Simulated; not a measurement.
# CAs, r2SCAN: a self-consistent calculation at fixed positions

Program: an electronic-structure code (development build), plane waves with its own PAW datasets. The cell is a known structure type with other elements put in, then strained and with its atoms displaced. It was generated, and needn't be a real material.

## Input

Lengths are in Å, energies in eV and positions fractional. Keys for the starting density, mixing and convergence are left out.

```yaml
crystal:
  lattice:
    - [0.101536, 2.450145, 2.490947]
    - [2.474606, 0.061934, 2.53055]
    - [2.460124, 2.475266, 0.076415]
  atoms:
    - { symbol: C, position: [0.941348, 0.133499, 0.017353] }
    - { symbol: As, position: [0.514613, 0.522171, 0.494493] }
kpoints:
  mp_grid: { grid: [6, 6, 6], shift: [0.0, 0.5, 0.0] }
magnetization:
  spin_polarized: false
scf:
  occupations: { method: fermi_dirac }
  lower_state_search: "off"
hamiltonian:
  pseudopotentials: { kind: paw }
  xc: r2scan
basis:
  ecutwfc: 500
```

## Result

- Free energy: -5112.6506 eV per cell, -2556.3253 eV per atom (its zero depends on the PAW datasets)
- Energy extrapolated to zero smearing: -5112.6368 eV per cell
- Valence electrons: 19
- k-points at the start of the run: 108
- Spin: not polarised

Electrons near each atom are the smooth valence density's integral over a sphere (radii in Å: C 1.06, As 1.40). The spheres may overlap, only waves up to 11 Å⁻¹ are summed, and the values aren't ionic charges.

| Atom | Electrons |
|---|---|
| C 1 | 3.41 |
| As 2 | 13.86 |

Long-wave Fourier components of the smooth valence density, as its integral over the cell times exp(-iG·r), in electrons:

| h k l | d, Å | Re | Im |
|---|---|---|---|
| 1 1 1 | 2.910 | -7.69 | 0.70 |
| 0 1 0 | 2.812 | -8.01 | -0.21 |
| 0 0 1 | 2.792 | -7.39 | -0.55 |
| 1 0 0 | 2.752 | -7.43 | 1.58 |
| 1 1 0 | 2.470 | 9.97 | -2.78 |
| 1 0 1 | 2.430 | 10.2 | -0.04 |
| 0 1 1 | 2.413 | 9.41 | -2.27 |
| 1 2 1 | 1.768 | 6.03 | -2.79 |
| 2 1 1 | 1.744 | 6.62 | -1.90 |
| 1 1 2 | 1.744 | 6.60 | -1.43 |
| 0 1 -1 | 1.721 | 6.51 | -1.50 |
| 1 0 -1 | 1.687 | 6.40 | -0.47 |
| 1 -1 0 | 1.683 | 6.13 | 0.84 |
| 2 2 1 | 1.515 | -4.53 | 1.81 |

This state isn't known to be the ground state.
